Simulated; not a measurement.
# Co8Cl16, PBE: a self-consistent calculation at fixed positions

Program: an electronic-structure code (development build), plane waves with its own PAW datasets. The cell is a crystal's, with a point defect. It was generated, and needn't be a real material.

## Input

Lengths are in Å, energies in eV and positions fractional. Keys for the starting density, mixing and convergence are left out.

```yaml
crystal:
  lattice:
    - [7.029099, 0.012854, 0.022944]
    - [-3.503418, 6.12878, 0.03241]
    - [-3.473473, 2.121157, 11.463963]
  atoms:
    - { symbol: Co, position: [0.02426, 0.054366, 0.997656] }
    - { symbol: Co, position: [0.998709, 0.017209, 0.518539] }
    - { symbol: Cl, position: [0.016202, 0.553151, 0.025589] }
    - { symbol: Co, position: [0.995664, 0.543852, 0.481514] }
    - { symbol: Co, position: [0.531734, 0.000247, 0.989296] }
    - { symbol: Co, position: [0.501599, 0.943101, 0.53642] }
    - { symbol: Co, position: [0.489504, 0.496383, 0.003265] }
    - { symbol: Co, position: [0.478869, 0.517467, 0.495824] }
    - { symbol: Cl, position: [0.296659, 0.168362, 0.420221] }
    - { symbol: Cl, position: [0.304438, 0.207286, 0.870907] }
    - { symbol: Cl, position: [0.294082, 0.687527, 0.38722] }
    - { symbol: Cl, position: [0.321067, 0.742171, 0.894635] }
    - { symbol: Cl, position: [0.759301, 0.190752, 0.380477] }
    - { symbol: Cl, position: [0.788482, 0.227159, 0.903688] }
    - { symbol: Cl, position: [0.804559, 0.679539, 0.392778] }
    - { symbol: Cl, position: [0.750681, 0.693477, 0.865136] }
    - { symbol: Cl, position: [0.177781, 0.284057, 0.125647] }
    - { symbol: Cl, position: [0.216327, 0.288979, 0.622519] }
    - { symbol: Cl, position: [0.192039, 0.796723, 0.077262] }
    - { symbol: Cl, position: [0.173458, 0.795138, 0.600886] }
    - { symbol: Cl, position: [0.687509, 0.273982, 0.108015] }
    - { symbol: Cl, position: [0.698029, 0.306188, 0.619958] }
    - { symbol: Co, position: [0.715685, 0.772652, 0.127564] }
    - { symbol: Cl, position: [0.693246, 0.803166, 0.594761] }
kpoints:
  mp_grid: { grid: [3, 3, 2], shift: [0.0, 0.0, 0.5] }
magnetization:
  spin_polarized: false
scf:
  occupations: { method: fermi_dirac }
  lower_state_search: "off"
hamiltonian:
  pseudopotentials: { kind: paw }
  xc: pbe
total_charge: -2
basis:
  ecutwfc: 420
```

## Result

- Free energy: -58264.0510 eV per cell, -2427.6688 eV per atom (its zero depends on the PAW datasets)
- Energy extrapolated to zero smearing: -58263.4504 eV per cell
- Valence electrons: 250
- k-points at the start of the run: 9
- Spin: not polarised

Electrons near each atom are the smooth valence density's integral over a sphere (radii in Å: Co 1.39, Cl 1.28). The spheres may overlap, only waves up to 11 Å⁻¹ are summed, and the values aren't ionic charges.

| Atom | Electrons |
|---|---|
| Co 1 | 16.47 |
| Co 2 | 16.78 |
| Cl 3 | 6.94 |
| Co 4 | 17.02 |
| Co 5 | 17.12 |
| Co 6 | 17.02 |
| Co 7 | 16.35 |
| Co 8 | 16.77 |
| Cl 9 | 6.29 |
| Cl 10 | 6.24 |
| Cl 11 | 6.37 |
| Cl 12 | 6.36 |
| Cl 13 | 6.20 |
| Cl 14 | 6.41 |
| Cl 15 | 6.51 |
| Cl 16 | 6.22 |
| Cl 17 | 6.28 |
| Cl 18 | 6.29 |
| Cl 19 | 6.85 |
| Cl 20 | 6.36 |
| Cl 21 | 6.29 |
| Cl 22 | 6.21 |
| Co 23 | 16.15 |
| Cl 24 | 6.67 |

Long-wave Fourier components of the smooth valence density, as its integral over the cell times exp(-iG·r), in electrons:

| h k l | d, Å | Re | Im |
|---|---|---|---|
| 0 0 1 | 11.460 | -3.85 | -2.20 |
| 1 0 0 | 6.027 | -14.6 | 8.82 |
| 0 1 0 | 6.024 | 11.0 | 15.2 |
| 1 -1 -1 | 5.998 | 10.2 | 8.44 |
| 0 1 1 | 5.804 | 18.0 | 1.22 |
| 1 -1 0 | 5.737 | 19.7 | 10.2 |
| 1 0 -1 | 5.733 | -20.2 | 12.9 |
| 0 0 2 | 5.730 | 127 | -15.3 |
| 1 0 1 | 5.009 | -3.32 | 2.75 |
| 1 -1 -2 | 4.972 | 0.66 | 21.3 |
| 0 1 -1 | 4.960 | 3.62 | -14.9 |
| 0 1 2 | 4.611 | 18.5 | -3.13 |
| 1 -1 1 | 4.555 | 14.4 | -1.46 |
| 1 0 -2 | 4.538 | -17.4 | -6.37 |

This state isn't known to be the ground state.
